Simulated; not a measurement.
# Zn4, r2SCAN: a self-consistent calculation at fixed positions

Program: an electronic-structure code (development build), plane waves with its own PAW datasets. The cell is a known structure type with other elements put in, then strained and with its atoms displaced. It was generated, and needn't be a real material.

## Input

Lengths are in Å, energies in eV and positions fractional. Keys for the starting density, mixing and convergence are left out.

```yaml
crystal:
  lattice:
    - [3.556406, -0.006065, 0.001122]
    - [-1.783455, 3.089897, 0.000227]
    - [0.001797, 0.001457, 5.692073]
  atoms:
    - { symbol: Zn, position: [0.318117, 0.661955, 0.002778] }
    - { symbol: Zn, position: [0.669842, 0.356055, 0.50117] }
    - { symbol: Zn, position: [0.298991, 0.648403, 0.368151] }
    - { symbol: Zn, position: [0.71698, 0.370399, 0.887599] }
kpoints:
  mp_grid: { grid: [6, 6, 3], shift: [0.0, 0.0, 0.0] }
magnetization:
  spin_polarized: false
scf:
  occupations: { method: cold, width: 0.2599 }
  lower_state_search: "off"
hamiltonian:
  pseudopotentials: { kind: paw }
  xc: r2scan
basis:
  ecutwfc: 500
```

## Result

- Free energy: -13297.6580 eV per cell, -3324.4145 eV per atom (its zero depends on the PAW datasets)
- Energy extrapolated to zero smearing: -13297.6592 eV per cell
- Valence electrons: 48
- k-points at the start of the run: 56
- Spin: not polarised

Electrons near each atom are the smooth valence density's integral over a sphere (radii in Å: Zn 1.40). The spheres may overlap, only waves up to 11 Å⁻¹ are summed, and the values aren't ionic charges.

| Atom | Electrons |
|---|---|
| Zn 1 | 12.09 |
| Zn 2 | 11.85 |
| Zn 3 | 11.97 |
| Zn 4 | 11.98 |

Long-wave Fourier components of the smooth valence density, as its integral over the cell times exp(-iG·r), in electrons:

| h k l | d, Å | Re | Im |
|---|---|---|---|
| 0 0 1 | 5.692 | 0.90 | -1.05 |
| 0 1 0 | 3.087 | -20.8 | 1.21 |
| 1 -1 0 | 3.086 | -18.0 | -0.85 |
| 1 0 0 | 3.077 | -11.9 | -0.08 |
| 0 0 2 | 2.846 | 16.9 | 15.8 |
| 0 1 1 | 2.714 | 8.41 | 4.29 |
| 1 -1 1 | 2.713 | 7.52 | 5.13 |
| 0 1 -1 | 2.713 | -8.83 | 4.30 |
| 1 -1 -1 | 2.713 | -10.8 | 4.05 |
| 1 0 1 | 2.708 | -9.85 | -2.41 |
| 1 0 -1 | 2.706 | 11.7 | -3.90 |
| 0 1 2 | 2.093 | -8.34 | -9.00 |
| 1 -1 2 | 2.092 | -6.37 | -9.29 |
| 1 -1 -2 | 2.092 | -6.65 | 5.47 |

This state isn't known to be the ground state.
